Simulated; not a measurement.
# PrCo2B2, PBE: a self-consistent calculation at fixed positions

Program: an electronic-structure code (development build), plane waves with its own PAW datasets. The cell is strained, with displaced atoms. It was generated, and needn't be a real material.

## Input

Lengths are in Å, energies in eV and positions fractional. Keys for the starting density, mixing and convergence are left out.

```yaml
crystal:
  lattice:
    - [0.072684, 3.686411, -0.015176]
    - [3.712908, 0.072684, 0.01998]
    - [1.865171, 1.90053, -5.031576]
  atoms:
    - { symbol: Pr, position: [0.091077, 0.992845, 0.96681] }
    - { symbol: Co, position: [0.779114, 0.219228, 0.438695] }
    - { symbol: Co, position: [0.311521, 0.680367, 0.481558] }
    - { symbol: B, position: [0.354506, 0.376482, 0.272984] }
    - { symbol: B, position: [0.508494, 0.642843, 0.757903] }
kpoints:
  mp_grid: { grid: [5, 5, 4], shift: [0.5, 0.0, 0.0] }
magnetization:
  spin_polarized: false
scf:
  occupations: { method: fermi_dirac }
  lower_state_search: "off"
hamiltonian:
  pseudopotentials: { kind: paw }
  xc: pbe
basis:
  ecutwfc: 420
```

## Result

- Free energy: -17497.8587 eV per cell, -3499.5717 eV per atom (its zero depends on the PAW datasets)
- Energy extrapolated to zero smearing: -17497.6677 eV per cell
- Valence electrons: 53
- k-points at the start of the run: 51
- Spin: not polarised

Electrons near each atom are the smooth valence density's integral over a sphere (radii in Å: Pr 1.40, Co 1.39, B 1.15). The spheres may overlap, only waves up to 11 Å⁻¹ are summed, and the values aren't ionic charges.

| Atom | Electrons |
|---|---|
| Pr 1 | 10.58 |
| Co 2 | 16.95 |
| Co 3 | 17.17 |
| B 4 | 2.94 |
| B 5 | 2.83 |

Long-wave Fourier components of the smooth valence density, as its integral over the cell times exp(-iG·r), in electrons:

| h k l | d, Å | Re | Im |
|---|---|---|---|
| 0 0 1 | 5.034 | -20.2 | -5.48 |
| 0 1 0 | 3.494 | 1.32 | -0.52 |
| 1 0 1 | 3.469 | 11.4 | -3.18 |
| 0 1 1 | 3.469 | 3.85 | 1.93 |
| 1 0 0 | 3.450 | 0.28 | -4.21 |
| 1 1 1 | 2.667 | -16.1 | -7.40 |
| 1 -1 0 | 2.564 | -13.4 | 11.2 |
| 0 0 2 | 2.517 | 20.9 | 12.6 |
| 0 1 -1 | 2.503 | 11.3 | -0.20 |
| 1 0 2 | 2.492 | -2.29 | -1.97 |
| 0 1 2 | 2.475 | 7.06 | 3.78 |
| 1 0 -1 | 2.470 | 2.94 | -1.95 |
| 1 1 0 | 2.359 | 25.2 | -0.99 |
| 1 1 2 | 2.355 | 21.1 | 10.2 |

This state isn't known to be the ground state.
